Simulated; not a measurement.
# K2Tb2S4, PBE: a self-consistent calculation at fixed positions

Program: an electronic-structure code (development build), plane waves with its own PAW datasets. The cell matches entry 2020011 of the Crystallography Open Database, at 0.990 times its volume per atom.

## Input

Lengths are in Å, energies in eV and positions fractional. Keys for the starting density, mixing and convergence are left out.

```yaml
crystal:
  lattice:
    - [2.01935908, 1.16587925, 7.27054979]
    - [-2.01935908, 1.16587925, 7.27054979]
    - [0.0, -4.66351701, 14.54109958]
  atoms:
    - { symbol: K, position: [0.0, 0.0, 0.0] }
    - { symbol: K, position: [0.0, 0.0, 0.5] }
    - { symbol: Tb, position: [0.5, 0.5, 0.25] }
    - { symbol: Tb, position: [0.5, 0.5, 0.75] }
    - { symbol: S, position: [0.23463, 0.23463, 0.117315] }
    - { symbol: S, position: [0.23463, 0.23463, 0.617315] }
    - { symbol: S, position: [0.76537, 0.76537, 0.382685] }
    - { symbol: S, position: [0.76537, 0.76537, 0.882685] }
kpoints:
  mp_grid: { grid: [5, 5, 3], shift: [0.0, 0.0, 0.0] }
magnetization:
  spin_polarized: true
scf:
  occupations: { method: fermi_dirac }
hamiltonian:
  pseudopotentials: { kind: paw }
  xc: pbe
basis:
  ecutwfc: 420
```

## Result

- Free energy: -26586.3396 eV per cell, -3323.2925 eV per atom (its zero depends on the PAW datasets)
- Energy extrapolated to zero smearing: -26586.2383 eV per cell
- Valence electrons: 80
- k-points at the start of the run: 38 (the crystal's symmetry wasn't imposed)
- Spin: collinear
- Total spin moment of the cell: about 0.0 μB

Electrons near each atom are the smooth valence density's integral over a sphere (radii in Å: K 1.40, Tb 1.40, S 1.32). The spheres may overlap, only waves up to 11 Å⁻¹ are summed, and the values aren't ionic charges. The spin moments are the program's own, from other spheres that don't overlap.

| Atom | Electrons | Spin moment, μB |
|---|---|---|
| K 1 | 7.87 | 0.00 |
| K 2 | 7.87 | 0.00 |
| Tb 3 | 16.70 | -5.86 |
| Tb 4 | 16.70 | 5.86 |
| S 5 | 5.40 | -0.01 |
| S 6 | 5.40 | 0.01 |
| S 7 | 5.40 | -0.01 |
| S 8 | 5.40 | 0.01 |

Long-wave Fourier components of the smooth valence density, as its integral over the cell times exp(-iG·r), in electrons:

| h k l | d, Å | Re | Im |
|---|---|---|---|
| 1 1 2 | 7.271 | -24.3 | 0.00 |
| 2 2 4 | 3.635 | 26.0 | 0.00 |
| 0 0 2 | 3.454 | -12.6 | 0.00 |
| 0 1 0 | 3.454 | -12.6 | 0.00 |
| 1 0 0 | 3.454 | -12.6 | 0.00 |
| 1 1 0 | 3.330 | 23.3 | 0.00 |
| 0 1 2 | 3.330 | 23.3 | 0.00 |
| 1 0 2 | 3.330 | 23.3 | 0.00 |
| 1 1 4 | 2.944 | 42.3 | 0.00 |
| 1 2 2 | 2.944 | 42.3 | 0.00 |
| 2 1 2 | 2.944 | 42.3 | 0.00 |
| 2 2 2 | 2.729 | -7.96 | 0.00 |
| 1 2 4 | 2.729 | -7.96 | 0.00 |
| 2 1 4 | 2.729 | -7.96 | 0.00 |

This state isn't known to be the ground state. An open f shell has many self-consistent states, and a run often ends in a higher one.
